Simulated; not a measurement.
# S4GeBiCu2, r2SCAN: a self-consistent calculation at fixed positions

Program: an electronic-structure code (development build), plane waves with its own PAW datasets. The cell is a known structure type with other elements put in, then strained and with its atoms displaced. It was generated, and needn't be a real material.

## Input

Lengths are in Å, energies in eV and positions fractional. Keys for the starting density, mixing and convergence are left out.

```yaml
crystal:
  lattice:
    - [0.007852, 5.434419, 0.02414]
    - [5.450347, 0.007852, 0.023217]
    - [2.706797, 2.697947, -5.185884]
  atoms:
    - { symbol: S, position: [0.398424, 0.399553, 0.73217] }
    - { symbol: S, position: [0.599123, 0.153217, 0.27661] }
    - { symbol: S, position: [0.849892, 0.869358, 0.731473] }
    - { symbol: S, position: [0.12897, 0.611546, 0.253547] }
    - { symbol: Ge, position: [0.504752, 0.4817, 0.99853] }
    - { symbol: Bi, position: [0.987011, 0.003902, 0.995258] }
    - { symbol: Cu, position: [0.734853, 0.273021, 0.494116] }
    - { symbol: Cu, position: [0.257476, 0.758533, 0.49177] }
kpoints:
  mp_grid: { grid: [4, 4, 4], shift: [0.5, 0.0, 0.5] }
magnetization:
  spin_polarized: false
scf:
  occupations: { method: cold, width: 0.0583 }
  lower_state_search: "off"
hamiltonian:
  pseudopotentials: { kind: paw }
  xc: r2scan
basis:
  ecutwfc: 500
```

## Result

- Free energy: -33599.9653 eV per cell, -4199.9957 eV per atom (its zero depends on the PAW datasets)
- Energy extrapolated to zero smearing: -33599.9647 eV per cell
- Valence electrons: 91
- k-points at the start of the run: 32
- Spin: not polarised

Electrons near each atom are the smooth valence density's integral over a sphere (radii in Å: S 1.32, Ge 1.40, Bi 1.40, Cu 1.40). The spheres may overlap, only waves up to 11 Å⁻¹ are summed, and the values aren't ionic charges.

| Atom | Electrons |
|---|---|
| S 1 | 5.62 |
| S 2 | 5.68 |
| S 3 | 5.53 |
| S 4 | 5.53 |
| Ge 5 | 13.34 |
| Bi 6 | 13.03 |
| Cu 7 | 19.05 |
| Cu 8 | 18.72 |

Long-wave Fourier components of the smooth valence density, as its integral over the cell times exp(-iG·r), in electrons:

| h k l | d, Å | Re | Im |
|---|---|---|---|
| 0 0 1 | 5.209 | -12.6 | -1.05 |
| 0 1 0 | 4.846 | -3.33 | -1.60 |
| 1 0 0 | 4.836 | -4.38 | 1.52 |
| 0 1 1 | 4.812 | -0.22 | -0.70 |
| 1 0 1 | 4.801 | 0.63 | 0.72 |
| 1 1 1 | 3.854 | -11.3 | 1.89 |
| 1 -1 0 | 3.843 | -10.9 | -4.77 |
| 1 1 0 | 3.116 | 47.7 | 10.1 |
| 1 -1 -1 | 3.093 | 47.8 | -9.28 |
| 1 -1 1 | 3.092 | 45.6 | 15.7 |
| 1 1 2 | 3.080 | 47.3 | -8.31 |
| 0 1 -1 | 2.940 | -0.01 | -1.51 |
| 1 0 -1 | 2.938 | 1.78 | 0.71 |
| 0 1 2 | 2.918 | -1.88 | -0.51 |

This state isn't known to be the ground state.
